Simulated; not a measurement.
# Ti2Cl6Rb2, PBEsol +U: a self-consistent calculation at fixed positions

Program: an electronic-structure code (development build), plane waves with its own PAW datasets. The cell is a known structure type with other elements put in, at an estimated volume. It was generated, and needn't be a real material.

## Input

Lengths are in Å, energies in eV and positions fractional. Keys for the starting density, mixing and convergence are left out.

```yaml
crystal:
  lattice:
    - [0.0, 5.3030951, 5.3030951]
    - [5.3030951, 0.0, 5.3030951]
    - [5.3030951, 5.3030951, 0.0]
  symmetry: { detect: false, time_reversal: true }
  atoms:
    - { symbol: Ti, position: [0.0, 0.0, 0.0], spin: 2.0 }
    - { symbol: Ti, position: [0.5, 0.5, 0.5], spin: -2.0 }
    - { symbol: Cl, position: [0.75, 0.25, 0.25] }
    - { symbol: Cl, position: [0.25, 0.75, 0.75] }
    - { symbol: Cl, position: [0.25, 0.75, 0.25] }
    - { symbol: Cl, position: [0.75, 0.25, 0.75] }
    - { symbol: Cl, position: [0.25, 0.25, 0.75] }
    - { symbol: Cl, position: [0.75, 0.75, 0.25] }
    - { symbol: Rb, position: [0.25, 0.25, 0.25] }
    - { symbol: Rb, position: [0.75, 0.75, 0.75] }
kpoints:
  mp_grid: { grid: [3, 3, 3], shift: [0.0, 0.0, 0.0] }
magnetization:
  spin_polarized: true
scf:
  occupations: { method: fermi_dirac }
hamiltonian:
  pseudopotentials: { kind: paw }
  xc: pbesol
  hubbard:
    projectors: all-electron-ortho-atomic
    sites: [{ species: Ti, l: d, u_eff: 6.25 }]
basis:
  ecutwfc: 420
```

## Result

- Free energy: -17758.0855 eV per cell, -1775.8085 eV per atom (its zero depends on the PAW datasets)
- Energy extrapolated to zero smearing: -17758.0855 eV per cell
- Valence electrons: 84
- k-points at the start of the run: 14
- Spin: collinear
- Total spin moment of the cell: about 0.0 μB

Electrons near each atom are the smooth valence density's integral over a sphere (radii in Å: Ti 1.40, Cl 1.28, Rb 1.40). The spheres may overlap, only waves up to 11 Å⁻¹ are summed, and the values aren't ionic charges. The spin moments are the program's own, from other spheres that don't overlap.

| Atom | Electrons | Spin moment, μB |
|---|---|---|
| Ti 1 | 10.46 | 1.65 |
| Ti 2 | 10.46 | -1.65 |
| Cl 3 | 6.23 | 0.00 |
| Cl 4 | 6.23 | 0.00 |
| Cl 5 | 6.23 | 0.00 |
| Cl 6 | 6.23 | 0.00 |
| Cl 7 | 6.23 | 0.00 |
| Cl 8 | 6.23 | 0.00 |
| Rb 9 | 7.41 | 0.00 |
| Rb 10 | 7.41 | 0.00 |

Long-wave Fourier components of the smooth valence density, as the integral over the cell of the density times exp(-iG·r), in electrons:

| h k l | d, Å | Re | Im |
|---|---|---|---|
| 0 1 0 | 6.123 | -0.02 | 0.00 |
| 1 1 1 | 6.123 | 0.02 | 0.00 |
| 0 1 1 | 5.303 | 17.5 | 0.00 |
| 1 0 1 | 5.303 | 17.5 | 0.00 |
| 1 1 0 | 5.303 | 17.5 | 0.00 |
| 0 1 -1 | 3.750 | 18.0 | 0.00 |
| 1 0 -1 | 3.750 | 17.9 | 0.00 |
| 1 1 2 | 3.750 | 18.0 | 0.00 |
| 1 2 1 | 3.750 | 18.1 | 0.00 |
| 1 -1 0 | 3.750 | 18.0 | 0.00 |
| 2 1 1 | 3.750 | 18.0 | 0.00 |
| 1 1 -1 | 3.198 | -0.05 | 0.00 |
| 1 2 0 | 3.198 | -0.04 | 0.00 |
| 2 1 0 | 3.198 | 0.05 | 0.00 |

This state isn't known to be the ground state.
